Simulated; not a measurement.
# ZrRb2Cl6, a composed functional: a self-consistent calculation at fixed positions

Program: an electronic-structure code (development build), plane waves with its own PAW datasets. The cell is strained, with displaced atoms. It was generated, and needn't be a real material.

## Input

Lengths are in Å, energies in eV and positions fractional. Keys for the starting density, mixing and convergence are left out.

```yaml
crystal:
  lattice:
    - [-0.077695, 5.237131, 5.200633]
    - [5.010095, 0.037289, 5.085649]
    - [5.054332, 5.166384, -0.006949]
  atoms:
    - { symbol: Zr, position: [0.996536, 0.979121, 0.016599] }
    - { symbol: Rb, position: [0.266811, 0.248723, 0.227948] }
    - { symbol: Rb, position: [0.76373, 0.756471, 0.723829] }
    - { symbol: Cl, position: [0.764521, 0.212142, 0.239486] }
    - { symbol: Cl, position: [0.276116, 0.72735, 0.236708] }
    - { symbol: Cl, position: [0.232853, 0.773382, 0.769109] }
    - { symbol: Cl, position: [0.746159, 0.248723, 0.766956] }
    - { symbol: Cl, position: [0.239422, 0.233179, 0.770055] }
    - { symbol: Cl, position: [0.792787, 0.763055, 0.205705] }
kpoints:
  mp_grid: { grid: [3, 3, 3], shift: [0.0, 0.5, 0.0] }
magnetization:
  spin_polarized: false
scf:
  occupations: { method: fermi_dirac }
  lower_state_search: "off"
hamiltonian:
  pseudopotentials: { kind: paw }
  xc: { exchange: { pbe: 0.76, slater: 0.24 }, correlation: pbe }
basis:
  ecutwfc: 420
```

## Result

- Free energy: -17031.9410 eV per cell, -1892.4379 eV per atom (its zero depends on the PAW datasets)
- Energy extrapolated to zero smearing: -17031.9410 eV per cell
- Valence electrons: 72
- k-points at the start of the run: 14
- Spin: not polarised

Electrons near each atom are the smooth valence density's integral over a sphere (radii in Å: Zr 1.40, Rb 1.40, Cl 1.28). The spheres may overlap, only waves up to 11 Å⁻¹ are summed, and the values aren't ionic charges.

| Atom | Electrons |
|---|---|
| Zr 1 | 10.35 |
| Rb 2 | 7.43 |
| Rb 3 | 7.43 |
| Cl 4 | 6.29 |
| Cl 5 | 6.20 |
| Cl 6 | 6.30 |
| Cl 7 | 6.20 |
| Cl 8 | 6.22 |
| Cl 9 | 6.38 |

Long-wave Fourier components of the smooth valence density, as the integral over the cell of the density times exp(-iG·r), in electrons:

| h k l | d, Å | Re | Im |
|---|---|---|---|
| 1 0 0 | 6.028 | 11.5 | -0.02 |
| 0 0 1 | 5.920 | 13.9 | -0.73 |
| 1 1 1 | 5.907 | 13.2 | 0.40 |
| 0 1 0 | 5.851 | 12.3 | 1.16 |
| 1 0 1 | 5.182 | 6.97 | -1.05 |
| 1 1 0 | 5.145 | 7.45 | 4.48 |
| 0 1 1 | 5.070 | 7.38 | -0.05 |
| 2 1 1 | 3.690 | 8.76 | 1.95 |
| 1 0 -1 | 3.655 | 8.90 | -0.99 |
| 1 -1 0 | 3.635 | 8.85 | -0.99 |
| 0 1 -1 | 3.614 | 8.44 | 0.37 |
| 1 1 2 | 3.613 | 8.59 | 2.25 |
| 1 2 1 | 3.569 | 8.90 | 1.53 |
| 2 0 1 | 3.147 | 8.93 | -0.60 |

This state isn't known to be the ground state.
